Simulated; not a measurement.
# Ce2Te2, PBE: a self-consistent calculation at fixed positions

Program: an electronic-structure code (development build), plane waves with its own PAW datasets. The cell matches entry 9008617 of the Crystallography Open Database, at 1.030 times its volume per atom.

## Input

Lengths are in Å, energies in eV and positions fractional. Keys for the starting density, mixing and convergence are left out.

```yaml
crystal:
  lattice:
    - [3.20498505, 6.4099701, 3.20498505]
    - [3.20498505, 0.0, 3.20498505]
    - [-3.20498505, 0.0, 3.20498505]
  atoms:
    - { symbol: Ce, position: [0.0, 0.0, 0.0], spin: 1.0 }
    - { symbol: Ce, position: [0.5, 0.0, 0.5], spin: 1.0 }
    - { symbol: Te, position: [0.0, 0.5, 0.5] }
    - { symbol: Te, position: [0.5, 0.5, 0.0] }
kpoints:
  mp_grid: { grid: [3, 5, 4], shift: [0.5, 0.5, 0.0] }
magnetization:
  spin_polarized: true
scf:
  occupations: { method: fermi_dirac, width: 0.0186 }
hamiltonian:
  pseudopotentials: { kind: paw }
  xc: pbe
basis:
  ecutwfc: 420
```

## Result

- Free energy: -27116.6251 eV per cell, -6779.1563 eV per atom (its zero depends on the PAW datasets)
- Energy extrapolated to zero smearing: -27116.6187 eV per cell
- Valence electrons: 56
- k-points at the start of the run: 24
- Spin: collinear
- Total spin moment of the cell: about 2.5 μB

Electrons near each atom are the smooth valence density's integral over a sphere (radii in Å: Ce 1.40, Te 1.40). The spheres may overlap, only waves up to 11 Å⁻¹ are summed, and the values aren't ionic charges. The spin moments are the program's own, from other spheres that don't overlap.

| Atom | Electrons | Spin moment, μB |
|---|---|---|
| Ce 1 | 9.33 | 1.10 |
| Ce 2 | 9.33 | 1.10 |
| Te 3 | 14.25 | -0.01 |
| Te 4 | 14.25 | -0.01 |

Long-wave Fourier components of the smooth valence density, as its integral over the cell times exp(-iG·r), in electrons:

| h k l | d, Å | Re | Im |
|---|---|---|---|
| 0 1 0 | 3.701 | -9.80 | 0.00 |
| 1 0 1 | 3.701 | -9.80 | 0.00 |
| 2 1 0 | 3.701 | -9.80 | 0.00 |
| 1 0 -1 | 3.701 | -9.80 | 0.00 |
| 1 1 -1 | 3.205 | 30.0 | 0.00 |
| 1 1 1 | 3.205 | 30.0 | 0.00 |
| 2 0 0 | 3.205 | 30.1 | 0.00 |
| 1 -1 1 | 2.266 | 19.0 | 0.00 |
| 2 2 0 | 2.266 | 19.0 | 0.00 |
| 0 0 2 | 2.266 | 19.0 | 0.00 |
| 1 -1 -1 | 2.266 | 19.0 | 0.00 |
| 3 1 1 | 2.266 | 19.0 | 0.00 |
| 3 1 -1 | 2.266 | 19.0 | 0.00 |
| 0 1 -2 | 1.933 | -8.52 | 0.00 |

This state isn't known to be the ground state. An open f shell has many self-consistent states, and a run often ends in a higher one.
